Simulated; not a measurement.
# Mg3Sb2, PBEsol: a self-consistent calculation at fixed positions

Program: an electronic-structure code (development build), plane waves with its own PAW datasets. The cell is strained, with displaced atoms. It was generated, and needn't be a real material.

## Input

Lengths are in Å, energies in eV and positions fractional. Keys for the starting density, mixing and convergence are left out.

```yaml
crystal:
  lattice:
    - [4.621216, 0.003812, -0.005127]
    - [-2.307307, 3.987517, 0.004839]
    - [-0.008105, 0.004153, 7.291108]
  atoms:
    - { symbol: Mg, position: [0.357452, 0.689139, 0.64185] }
    - { symbol: Mg, position: [0.658509, 0.314973, 0.363712] }
    - { symbol: Sb, position: [0.318001, 0.63818, 0.224753] }
    - { symbol: Sb, position: [0.662792, 0.320975, 0.772819] }
    - { symbol: Mg, position: [0.993521, 0.996966, 0.004604] }
kpoints:
  mp_grid: { grid: [5, 5, 3], shift: [0.5, 0.5, 0.5] }
magnetization:
  spin_polarized: false
scf:
  occupations: { method: fermi_dirac }
  lower_state_search: "off"
hamiltonian:
  pseudopotentials: { kind: paw }
  xc: pbesol
basis:
  ecutwfc: 420
```

## Result

- Free energy: -18554.1609 eV per cell, -3710.8322 eV per atom (its zero depends on the PAW datasets)
- Energy extrapolated to zero smearing: -18554.1588 eV per cell
- Valence electrons: 60
- k-points at the start of the run: 38
- Spin: not polarised

Electrons near each atom are the smooth valence density's integral over a sphere (radii in Å: Mg 1.40, Sb 1.40). The spheres may overlap, only waves up to 11 Å⁻¹ are summed, and the values aren't ionic charges.

| Atom | Electrons |
|---|---|
| Mg 1 | 8.89 |
| Mg 2 | 8.87 |
| Sb 3 | 13.24 |
| Sb 4 | 13.25 |
| Mg 5 | 8.68 |

Long-wave Fourier components of the smooth valence density, as its integral over the cell times exp(-iG·r), in electrons:

| h k l | d, Å | Re | Im |
|---|---|---|---|
| 0 0 1 | 7.291 | 1.44 | -0.02 |
| 1 0 0 | 4.002 | -11.6 | 0.16 |
| 1 -1 0 | 3.996 | -11.0 | 1.21 |
| 0 1 0 | 3.989 | -10.0 | -1.31 |
| 0 0 2 | 3.646 | -14.8 | -0.66 |
| 1 0 -1 | 3.510 | 19.9 | 1.50 |
| 1 -1 -1 | 3.508 | 3.54 | 1.53 |
| 1 0 1 | 3.506 | 3.49 | -2.23 |
| 0 1 1 | 3.502 | 15.5 | 2.19 |
| 1 -1 1 | 3.501 | 18.6 | -0.75 |
| 0 1 -1 | 3.498 | 3.61 | -1.80 |
| 1 0 -2 | 2.697 | 30.2 | 0.98 |
| 1 -1 -2 | 2.696 | -0.06 | 0.28 |
| 1 0 2 | 2.693 | 0.36 | 0.91 |

This state isn't known to be the ground state.
